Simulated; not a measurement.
# Tl4Zr2Se6, a composed functional: a self-consistent calculation at fixed positions

Program: an electronic-structure code (development build), plane waves with its own PAW datasets. The cell is a known structure type with other elements put in, then strained and with its atoms displaced. It was generated, and needn't be a real material.

## Input

Lengths are in Å, energies in eV and positions fractional. Keys for the starting density, mixing and convergence are left out.

```yaml
crystal:
  lattice:
    - [8.322968, -0.045183, 0.277985]
    - [-0.021491, 3.816643, -0.14952]
    - [-1.047939, -0.396964, 10.677779]
  atoms:
    - { symbol: Tl, position: [0.061385, 0.256946, 0.663025] }
    - { symbol: Tl, position: [0.945205, 0.75483, 0.346945] }
    - { symbol: Tl, position: [0.730593, 0.239691, 0.998904] }
    - { symbol: Tl, position: [0.248507, 0.76974, 0.998204] }
    - { symbol: Zr, position: [0.412089, 0.253583, 0.341175] }
    - { symbol: Zr, position: [0.577435, 0.741915, 0.672168] }
    - { symbol: Se, position: [0.136193, 0.256531, 0.196328] }
    - { symbol: Se, position: [0.863, 0.755478, 0.813351] }
    - { symbol: Se, position: [0.462522, 0.263948, 0.788084] }
    - { symbol: Se, position: [0.535324, 0.753288, 0.20474] }
    - { symbol: Se, position: [0.678376, 0.253331, 0.52142] }
    - { symbol: Se, position: [0.307066, 0.736691, 0.484433] }
kpoints:
  mp_grid: { grid: [2, 5, 2], shift: [0.5, 0.5, 0.5] }
magnetization:
  spin_polarized: false
scf:
  occupations: { method: fermi_dirac }
  lower_state_search: "off"
hamiltonian:
  pseudopotentials: { kind: paw }
  xc:
    exchange: { pbe: { weight: 1.0, kappa: 1.146, mu: 0.1233 } }
    correlation: pbesol
basis:
  ecutwfc: 420
```

## Result

- Free energy: -86015.2543 eV per cell, -7167.9379 eV per atom (its zero depends on the PAW datasets)
- Energy extrapolated to zero smearing: -86015.2501 eV per cell
- Valence electrons: 172
- k-points at the start of the run: 10
- Spin: not polarised

Electrons near each atom are the smooth valence density's integral over a sphere (radii in Å: Tl 1.40, Zr 1.40, Se 1.40). The spheres may overlap, only waves up to 11 Å⁻¹ are summed, and the values aren't ionic charges.

| Atom | Electrons |
|---|---|
| Tl 1 | 11.15 |
| Tl 2 | 11.17 |
| Tl 3 | 11.19 |
| Tl 4 | 11.17 |
| Zr 5 | 10.01 |
| Zr 6 | 10.09 |
| Se 7 | 15.01 |
| Se 8 | 15.00 |
| Se 9 | 15.20 |
| Se 10 | 15.07 |
| Se 11 | 15.13 |
| Se 12 | 15.15 |

Long-wave Fourier components of the smooth valence density, as its integral over the cell times exp(-iG·r), in electrons:

| h k l | d, Å | Re | Im |
|---|---|---|---|
| 0 0 1 | 10.683 | -11.8 | 1.50 |
| 1 0 0 | 8.309 | -19.5 | -1.81 |
| 1 0 -1 | 6.777 | 26.5 | 3.09 |
| 1 0 1 | 6.361 | -12.1 | 0.74 |
| 0 0 2 | 5.341 | -14.4 | 0.79 |
| 1 0 -2 | 4.633 | 2.02 | -2.18 |
| 1 0 2 | 4.365 | -5.51 | 3.14 |
| 2 0 0 | 4.155 | 5.18 | -3.74 |
| 2 0 -1 | 3.961 | 4.69 | -1.28 |
| 0 1 0 | 3.808 | -1.29 | -0.04 |
| 2 0 1 | 3.789 | -17.0 | -0.53 |
| 0 1 -1 | 3.677 | -2.23 | 2.32 |
| 0 0 3 | 3.561 | -15.2 | -0.75 |
| 0 1 1 | 3.504 | 7.95 | 0.20 |

This state isn't known to be the ground state.
